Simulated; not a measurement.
# K4Se4Ag2, a composed functional: a self-consistent calculation at fixed positions

Program: an electronic-structure code (development build), plane waves with its own PAW datasets. The cell is a known structure type with other elements put in, at an estimated volume. It was generated, and needn't be a real material.

## Input

Lengths are in Å, energies in eV and positions fractional. Keys for the starting density, mixing and convergence are left out.

```yaml
crystal:
  lattice:
    - [0.0, 0.0, 6.457872]
    - [7.185887, 0.0, 0.0]
    - [3.592944, 6.614807, -3.228936]
  atoms:
    - { symbol: K, position: [0.14639, 0.19291, 0.29278] }
    - { symbol: K, position: [0.85361, 0.80709, 0.70722] }
    - { symbol: K, position: [0.35361, 0.48569, 0.70722] }
    - { symbol: K, position: [0.64639, 0.51431, 0.29278] }
    - { symbol: Se, position: [0.89408, 0.30419, 0.78816] }
    - { symbol: Se, position: [0.10592, 0.69581, 0.21184] }
    - { symbol: Se, position: [0.60592, 0.09235, 0.21184] }
    - { symbol: Se, position: [0.39408, 0.90765, 0.78816] }
    - { symbol: Ag, position: [0.25, 0.0, 0.0] }
    - { symbol: Ag, position: [0.75, 0.0, 0.0] }
kpoints:
  mp_grid: { grid: [3, 3, 3], shift: [0.0, 0.0, 0.0] }
magnetization:
  spin_polarized: false
scf:
  occupations: { method: fermi_dirac, width: 0.064 }
  lower_state_search: "off"
hamiltonian:
  pseudopotentials: { kind: paw }
  xc: { exchange: { slater: 0.36, rpw86: 0.64 }, correlation: lyp }
basis:
  ecutwfc: 420
```

## Result

- Free energy: -43003.0432 eV per cell, -4300.3043 eV per atom (its zero depends on the PAW datasets)
- Energy extrapolated to zero smearing: -43002.9767 eV per cell
- Valence electrons: 138
- k-points at the start of the run: 8
- Spin: not polarised

Electrons near each atom are the smooth valence density's integral over a sphere (radii in Å: K 1.40, Se 1.40, Ag 1.40). The spheres may overlap, only waves up to 11 Å⁻¹ are summed, and the values aren't ionic charges.

| Atom | Electrons |
|---|---|
| K 1 | 7.82 |
| K 2 | 7.82 |
| K 3 | 7.82 |
| K 4 | 7.82 |
| Se 5 | 15.01 |
| Se 6 | 15.01 |
| Se 7 | 15.01 |
| Se 8 | 15.01 |
| Ag 9 | 18.18 |
| Ag 10 | 18.18 |

Long-wave Fourier components of the smooth valence density, as its integral over the cell times exp(-iG·r), in electrons:

| h k l | d, Å | Re | Im |
|---|---|---|---|
| 0 0 1 | 6.615 | 40.4 | 0.00 |
| 0 1 0 | 6.314 | 39.1 | 0.00 |
| 0 1 1 | 6.314 | 39.1 | 0.00 |
| 1 1 1 | 3.887 | 26.5 | 0.00 |
| 1 1 -1 | 3.887 | -26.5 | 0.00 |
| 1 -1 0 | 3.887 | -26.5 | 0.00 |
| 1 -1 -2 | 3.887 | 26.5 | 0.00 |
| 0 1 2 | 3.759 | 33.9 | 0.00 |
| 0 1 -1 | 3.759 | 33.9 | 0.00 |
| 0 2 1 | 3.593 | -20.6 | 0.00 |
| 0 0 2 | 3.307 | -33.0 | 0.00 |
| 2 0 -1 | 3.229 | 40.8 | 0.00 |
| 0 2 0 | 3.157 | 19.9 | 0.00 |
| 0 2 2 | 3.157 | 19.9 | 0.00 |

This state isn't known to be the ground state.
